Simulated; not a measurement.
# KCu2Se2, LDA with spin-orbit coupling: a self-consistent calculation at fixed positions

Program: an electronic-structure code (development build), plane waves with its own PAW datasets. The cell is strained, with displaced atoms. It was generated, and needn't be a real material.

## Input

Lengths are in Å, energies in eV and positions fractional. Keys for the starting density, mixing and convergence are left out.

```yaml
crystal:
  lattice:
    - [-2.816911, 2.834774, -0.002413]
    - [2.832771, 0.009988, 6.807639]
    - [2.834316, 2.852093, 0.003519]
  atoms:
    - { symbol: K, position: [0.41632, 0.956886, 0.552933] }
    - { symbol: Cu, position: [0.168096, 0.474287, 0.205915], spin: 1, spin_axis: [0.70489, 0.70931, 0.00088] }
    - { symbol: Cu, position: [0.727533, 0.510628, 0.748353], spin: 1, spin_axis: [0.70489, 0.70931, 0.00088] }
    - { symbol: Se, position: [0.142134, 0.275356, 0.816684] }
    - { symbol: Se, position: [0.911767, 0.700953, 0.104721] }
kpoints:
  mp_grid: { grid: [5, 3, 5], shift: [0.0, 0.5, 0.5] }
magnetization:
  noncollinear: true
  spin_orbit: true
scf:
  occupations: { method: fermi_dirac, width: 0.1456 }
hamiltonian:
  pseudopotentials: { kind: paw_fr }
  xc: lda
basis:
  ecutwfc: 420
```

## Result

- Free energy: -25377.2436 eV per cell, -5075.4487 eV per atom (its zero depends on the PAW datasets)
- Energy extrapolated to zero smearing: -25377.1418 eV per cell
- Valence electrons: 79
- k-points at the start of the run: 75
- Spin: spinor wavefunctions, with every site's spin moment under 0.01 μB

Electrons near each atom are the smooth valence density's integral over a sphere (radii in Å: K 1.40, Cu 1.40, Se 1.40). The spheres may overlap, only waves up to 11 Å⁻¹ are summed, and the values aren't ionic charges.

| Atom | Electrons |
|---|---|
| K 1 | 7.88 |
| Cu 2 | 18.82 |
| Cu 3 | 18.64 |
| Se 4 | 15.05 |
| Se 5 | 15.29 |

Long-wave Fourier components of the smooth valence density, as its integral over the cell times exp(-iG·r), in electrons:

| h k l | d, Å | Re | Im |
|---|---|---|---|
| 0 1 0 | 6.805 | -34.9 | -0.11 |
| 0 1 1 | 3.858 | 1.01 | 3.83 |
| 0 0 1 | 3.854 | 13.5 | 6.39 |
| 1 -1 0 | 3.836 | 3.29 | -5.04 |
| 1 0 0 | 3.833 | 18.8 | -4.29 |
| 0 2 0 | 3.402 | 13.7 | 2.56 |
| 0 2 1 | 3.012 | -13.1 | -6.21 |
| 0 1 -1 | 3.006 | -24.2 | 0.61 |
| 1 -2 0 | 3.001 | -26.1 | 6.37 |
| 1 1 0 | 2.997 | -29.2 | -5.07 |
| 1 0 1 | 2.843 | 1.36 | -9.73 |
| 1 -1 -1 | 2.826 | -5.85 | -11.0 |
| 1 1 1 | 2.624 | 24.4 | 14.1 |
| 1 -1 1 | 2.623 | 20.7 | 10.6 |

This state isn't known to be the ground state.
